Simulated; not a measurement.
# Tl4Pb2Hf2S8Cd, PBE: a self-consistent calculation at fixed positions

Program: an electronic-structure code (development build), plane waves with its own PAW datasets. The cell is a crystal's, with a point defect. It was generated, and needn't be a real material.

## Input

Lengths are in Å, energies in eV and positions fractional. Keys for the starting density, mixing and convergence are left out.

```yaml
crystal:
  lattice:
    - [0.075501, 8.44284, -0.053392]
    - [7.600365, -4.150424, 0.081947]
    - [2.14107, 0.06144, -6.409046]
  atoms:
    - { symbol: Tl, position: [0.617272, 0.474779, 0.754391] }
    - { symbol: Tl, position: [0.138952, 0.468688, 0.744404] }
    - { symbol: Tl, position: [0.398433, 0.519922, 0.215954] }
    - { symbol: Tl, position: [0.861119, 0.479045, 0.280245] }
    - { symbol: Pb, position: [0.648678, 0.990387, 0.758592] }
    - { symbol: Pb, position: [0.37632, 0.974443, 0.246964] }
    - { symbol: Hf, position: [0.107225, 0.978471, 0.787219] }
    - { symbol: Hf, position: [0.934382, 0.014977, 0.208581] }
    - { symbol: S, position: [0.176007, 0.202585, 0.97797] }
    - { symbol: S, position: [0.054356, 0.816192, 0.472459] }
    - { symbol: S, position: [0.800529, 0.823542, 0.964774] }
    - { symbol: S, position: [0.996663, 0.183108, 0.515283] }
    - { symbol: S, position: [0.431123, 0.219013, 0.55774] }
    - { symbol: S, position: [0.227576, 0.794834, 0.963684] }
    - { symbol: S, position: [0.533477, 0.789461, 0.449663] }
    - { symbol: S, position: [0.777156, 0.257069, 0.043778] }
    - { symbol: Cd, position: [0.452247, 0.3072, 0.153075] }
kpoints:
  mp_grid: { grid: [3, 3, 3], shift: [0.0, 0.0, 0.5] }
magnetization:
  spin_polarized: false
scf:
  occupations: { method: fermi_dirac }
  lower_state_search: "off"
hamiltonian:
  pseudopotentials: { kind: paw }
  xc: pbe
basis:
  ecutwfc: 420
```

## Result

- Free energy: -116508.9215 eV per cell, -6853.4660 eV per atom (its zero depends on the PAW datasets)
- Energy extrapolated to zero smearing: -116508.8423 eV per cell
- Valence electrons: 200
- k-points at the start of the run: 14
- Spin: not polarised

Electrons near each atom are the smooth valence density's integral over a sphere (radii in Å: Tl 1.40, Pb 1.40, Hf 1.40, S 1.32, Cd 1.40). The spheres may overlap, only waves up to 11 Å⁻¹ are summed, and the values aren't ionic charges.

| Atom | Electrons |
|---|---|
| Tl 1 | 11.28 |
| Tl 2 | 11.23 |
| Tl 3 | 11.48 |
| Tl 4 | 11.21 |
| Pb 5 | 11.92 |
| Pb 6 | 12.09 |
| Hf 7 | 24.10 |
| Hf 8 | 24.05 |
| S 9 | 5.84 |
| S 10 | 5.32 |
| S 11 | 5.54 |
| S 12 | 5.31 |
| S 13 | 5.32 |
| S 14 | 5.39 |
| S 15 | 5.21 |
| S 16 | 5.24 |
| Cd 17 | 19.37 |

Long-wave Fourier components of the smooth valence density, as its integral over the cell times exp(-iG·r), in electrons:

| h k l | d, Å | Re | Im |
|---|---|---|---|
| 1 0 0 | 7.341 | 9.81 | -11.1 |
| 0 1 0 | 7.262 | 31.7 | -18.3 |
| 1 -1 0 | 7.256 | 37.1 | -16.0 |
| 0 0 1 | 6.424 | 22.8 | -12.8 |
| 0 1 1 | 5.782 | -5.28 | -3.31 |
| 1 0 1 | 5.295 | 6.84 | 9.47 |
| 1 -1 -1 | 5.195 | 14.1 | -0.57 |
| 1 -1 1 | 4.500 | 15.1 | -11.1 |
| 1 0 -1 | 4.476 | -6.61 | -15.3 |
| 1 1 0 | 4.224 | 32.4 | 6.47 |
| 2 -1 0 | 4.221 | -0.80 | 4.39 |
| 0 1 -1 | 4.208 | 17.8 | -13.6 |
| 1 -2 0 | 4.176 | 25.2 | 12.2 |
| 1 1 1 | 4.086 | 22.5 | 3.33 |

This state isn't known to be the ground state.
